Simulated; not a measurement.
# NC5SeH5, PBE0: a self-consistent calculation at fixed positions

Program: an electronic-structure code (development build), plane waves with its own PAW datasets. The system is an isolated atom, molecule or cluster in a periodic box.

## Input

Lengths are in Å, energies in eV and positions fractional. Keys for the starting density, mixing and convergence are left out.

```yaml
crystal:
  lattice:
    - [15.765692, 0.0, 0.0]
    - [0.0, 14.217761, 0.0]
    - [0.0, 0.0, 17.010178]
  atoms:
    - { symbol: "N", position: [0.555470971, 0.575391899, 0.485128613] }
    - { symbol: C, position: [0.575648714, 0.549778896, 0.560296614] }
    - { symbol: C, position: [0.521067728, 0.488529187, 0.600254997] }
    - { symbol: C, position: [0.447033292, 0.454398319, 0.56447281] }
    - { symbol: C, position: [0.430392359, 0.484547997, 0.486920398] }
    - { symbol: C, position: [0.485791266, 0.543369344, 0.449132551] }
    - { symbol: Se, position: [0.461406919, 0.585947895, 0.340511833] }
    - { symbol: H, position: [0.63260939, 0.574286903, 0.589490639] }
    - { symbol: H, position: [0.535965496, 0.46588935, 0.659488167] }
    - { symbol: H, position: [0.407513555, 0.407389536, 0.5947233] }
    - { symbol: H, position: [0.374030172, 0.458700207, 0.45808649] }
    - { symbol: H, position: [0.36739061, 0.592610464, 0.350084638] }
kpoints:
  mp_grid: { grid: [1, 1, 1], shift: [0, 0, 0] }
magnetization:
  spin_polarized: false
scf:
  occupations: { method: fermi_dirac }
hamiltonian:
  pseudopotentials: { kind: paw }
  xc: pbe0
basis:
  ecutwfc: 420
```

## Result

- Free energy: -7187.6741 eV per cell, -598.9728 eV per atom (its zero depends on the PAW datasets)
- Valence electrons: 46
- k-points at the start of the run: 1
- Spin: not polarised

Electrons near each atom are the smooth valence density's integral over a sphere (radii in Å: N 1.02, C 1.06, Se 1.40, H 0.66). The spheres may overlap, only waves up to 11 Å⁻¹ are summed, and the values aren't ionic charges.

| Atom | Electrons |
|---|---|
| N 1 | 5.44 |
| C 2 | 4.74 |
| C 3 | 4.68 |
| C 4 | 4.67 |
| C 5 | 4.73 |
| C 6 | 4.68 |
| Se 7 | 15.21 |
| H 8 | 0.88 |
| H 9 | 0.88 |
| H 10 | 0.93 |
| H 11 | 0.89 |
| H 12 | 0.68 |

Long-wave Fourier components of the smooth valence density, as its integral over the cell times exp(-iG·r), in electrons:

| h k l | d, Å | Re | Im |
|---|---|---|---|
| 0 0 1 | 17.010 | -35.2 | -9.27 |
| 1 0 0 | 15.766 | -42.3 | -3.99 |
| 0 1 0 | 14.218 | -41.1 | 10.9 |
| 1 0 1 | 11.563 | 27.6 | 11.0 |
| 1 0 -1 | 11.563 | 36.8 | -6.76 |
| 0 1 1 | 10.909 | 39.7 | 0.31 |
| 0 1 -1 | 10.909 | 23.9 | -14.2 |
| 1 1 0 | 10.558 | 37.7 | -6.67 |
| 1 -1 0 | 10.558 | 37.9 | 13.6 |
| 1 1 1 | 8.971 | -31.6 | -4.75 |
| 1 1 -1 | 8.971 | -24.6 | 13.8 |
| 1 -1 1 | 8.971 | -18.6 | -13.0 |
| 1 -1 -1 | 8.971 | -41.6 | -3.72 |
| 0 0 2 | 8.505 | 12.4 | 7.54 |

This state isn't known to be the ground state.
